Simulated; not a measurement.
# Ru2Cr4O8, r2SCAN: a self-consistent calculation at fixed positions

Program: an electronic-structure code (development build), plane waves with its own PAW datasets. The cell is disordered. It was generated, and needn't be a real material.

## Input

Lengths are in Å, energies in eV and positions fractional. Keys for the starting density, mixing and convergence are left out.

```yaml
crystal:
  lattice:
    - [5.745818, -0.167105, 0.716727]
    - [0.121119, 4.564247, -0.020635]
    - [-0.83275, -1.367801, 6.083903]
  atoms:
    - { symbol: Ru, position: [0.365106, 0.859835, 0.945701] }
    - { symbol: Ru, position: [0.876817, 0.018485, 0.93622] }
    - { symbol: Cr, position: [0.584865, 0.954824, 0.57886] }
    - { symbol: Cr, position: [0.609921, 0.490108, 0.148675] }
    - { symbol: Cr, position: [0.922331, 0.250452, 0.417938] }
    - { symbol: Cr, position: [0.219713, 0.298129, 0.752447] }
    - { symbol: O, position: [0.239267, 0.225234, 0.222887] }
    - { symbol: O, position: [0.028309, 0.767966, 0.610779] }
    - { symbol: O, position: [0.307081, 0.609163, 0.539787] }
    - { symbol: O, position: [0.926718, 0.779351, 0.215213] }
    - { symbol: O, position: [0.595544, 0.031166, 0.240664] }
    - { symbol: O, position: [0.228469, 0.591048, 0.183979] }
    - { symbol: O, position: [0.56177, 0.404372, 0.48042] }
    - { symbol: O, position: [0.927173, 0.530135, 0.953302] }
kpoints:
  mp_grid: { grid: [3, 4, 3], shift: [0.0, 0.5, 0.0] }
magnetization:
  spin_polarized: false
scf:
  occupations: { method: fermi_dirac }
  lower_state_search: "off"
hamiltonian:
  pseudopotentials: { kind: paw }
  xc: r2scan
basis:
  ecutwfc: 500
```

## Result

- Free energy: -29829.3377 eV per cell, -2130.6670 eV per atom (its zero depends on the PAW datasets)
- Energy extrapolated to zero smearing: -29829.0436 eV per cell
- Valence electrons: 136
- k-points at the start of the run: 18
- Spin: not polarised

Electrons near each atom are the smooth valence density's integral over a sphere (radii in Å: Ru 1.40, Cr 1.40, O 0.95). The spheres may overlap, only waves up to 11 Å⁻¹ are summed, and the values aren't ionic charges.

| Atom | Electrons |
|---|---|
| Ru 1 | 14.86 |
| Ru 2 | 14.80 |
| Cr 3 | 13.00 |
| Cr 4 | 13.05 |
| Cr 5 | 12.97 |
| Cr 6 | 13.04 |
| O 7 | 5.45 |
| O 8 | 5.43 |
| O 9 | 5.45 |
| O 10 | 5.47 |
| O 11 | 5.54 |
| O 12 | 5.42 |
| O 13 | 5.54 |
| O 14 | 5.51 |

Long-wave Fourier components of the smooth valence density, as its integral over the cell times exp(-iG·r), in electrons:

| h k l | d, Å | Re | Im |
|---|---|---|---|
| 0 0 1 | 6.129 | 6.66 | -3.26 |
| 1 0 0 | 5.793 | -1.31 | 0.06 |
| 0 1 0 | 4.449 | 6.25 | -3.30 |
| 1 0 -1 | 4.223 | -9.69 | -6.60 |
| 1 0 1 | 4.197 | 16.1 | 0.81 |
| 0 1 -1 | 4.061 | 6.48 | -1.76 |
| 1 -1 0 | 3.536 | -2.35 | 17.2 |
| 1 1 0 | 3.521 | 1.55 | 2.47 |
| 1 1 -1 | 3.326 | 6.79 | 5.26 |
| 1 -1 1 | 3.325 | -3.15 | -9.90 |
| 0 1 1 | 3.267 | 0.63 | 21.9 |
| 0 0 2 | 3.065 | 9.04 | -5.09 |
| 2 0 0 | 2.896 | 4.08 | 5.14 |
| 1 -1 -1 | 2.854 | 13.9 | -7.23 |

This state isn't known to be the ground state.
